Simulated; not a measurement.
# B2N3Ce3Ni2, RPBE: a self-consistent calculation at fixed positions

Program: an electronic-structure code (development build), plane waves with its own PAW datasets. The cell is strained, with displaced atoms. It was generated, and needn't be a real material.

## Input

Lengths are in Å, energies in eV and positions fractional. Keys for the starting density, mixing and convergence are left out.

```yaml
crystal:
  lattice:
    - [-0.030151, 3.463944, 0.052097]
    - [3.541323, -0.030151, 0.084448]
    - [1.516474, 1.569386, -10.138753]
  atoms:
    - { symbol: B, position: [0.225714, 0.171942, 0.605824] }
    - { symbol: B, position: [0.753192, 0.796545, 0.387743] }
    - { symbol: "N", position: [0.154835, 0.194982, 0.763881] }
    - { symbol: "N", position: [0.900159, 0.870122, 0.213736] }
    - { symbol: Ce, position: [0.37396, 0.370151, 0.260752] }
    - { symbol: Ce, position: [0.614229, 0.59963, 0.749085] }
    - { symbol: "N", position: [0.524903, 0.527065, 0.014648] }
    - { symbol: Ce, position: [0.005495, 0.919064, 0.010299] }
    - { symbol: Ni, position: [0.203824, 0.749799, 0.504981] }
    - { symbol: Ni, position: [0.731863, 0.255747, 0.501446] }
kpoints:
  mp_grid: { grid: [5, 5, 2], shift: [0.0, 0.0, 0.0] }
magnetization:
  spin_polarized: false
scf:
  occupations: { method: fermi_dirac }
  lower_state_search: "off"
hamiltonian:
  pseudopotentials: { kind: paw }
  xc: rpbe
basis:
  ecutwfc: 420
```

## Result

- Free energy: -32924.3232 eV per cell, -3292.4323 eV per atom (its zero depends on the PAW datasets)
- Energy extrapolated to zero smearing: -32924.1522 eV per cell
- Valence electrons: 93
- k-points at the start of the run: 26
- Spin: not polarised

Electrons near each atom are the smooth valence density's integral over a sphere (radii in Å: B 1.15, N 1.02, Ce 1.40, Ni 1.38). The spheres may overlap, only waves up to 11 Å⁻¹ are summed, and the values aren't ionic charges.

| Atom | Electrons |
|---|---|
| B 1 | 3.33 |
| B 2 | 3.00 |
| N 3 | 5.04 |
| N 4 | 4.99 |
| Ce 5 | 9.54 |
| Ce 6 | 9.65 |
| N 7 | 4.90 |
| Ce 8 | 9.81 |
| Ni 9 | 18.36 |
| Ni 10 | 18.38 |

Long-wave Fourier components of the smooth valence density, as its integral over the cell times exp(-iG·r), in electrons:

| h k l | d, Å | Re | Im |
|---|---|---|---|
| 0 0 1 | 10.195 | -22.9 | -0.42 |
| 0 0 2 | 5.098 | 21.0 | -3.36 |
| 0 1 0 | 3.514 | -2.82 | 2.03 |
| 0 1 1 | 3.458 | 2.39 | 2.17 |
| 1 0 0 | 3.431 | 1.55 | -0.28 |
| 0 0 3 | 3.398 | -20.2 | -1.20 |
| 1 0 1 | 3.397 | 0.34 | -0.53 |
| 0 1 -1 | 3.201 | 0.52 | 5.26 |
| 1 0 -1 | 3.123 | -0.46 | 1.20 |
| 0 1 2 | 3.079 | 5.07 | 3.07 |
| 1 0 2 | 3.048 | 4.80 | 0.33 |
| 0 1 -2 | 2.738 | 1.83 | 4.94 |
| 1 0 -2 | 2.679 | 5.14 | 3.26 |
| 0 1 3 | 2.611 | 0.16 | 2.82 |

This state isn't known to be the ground state.
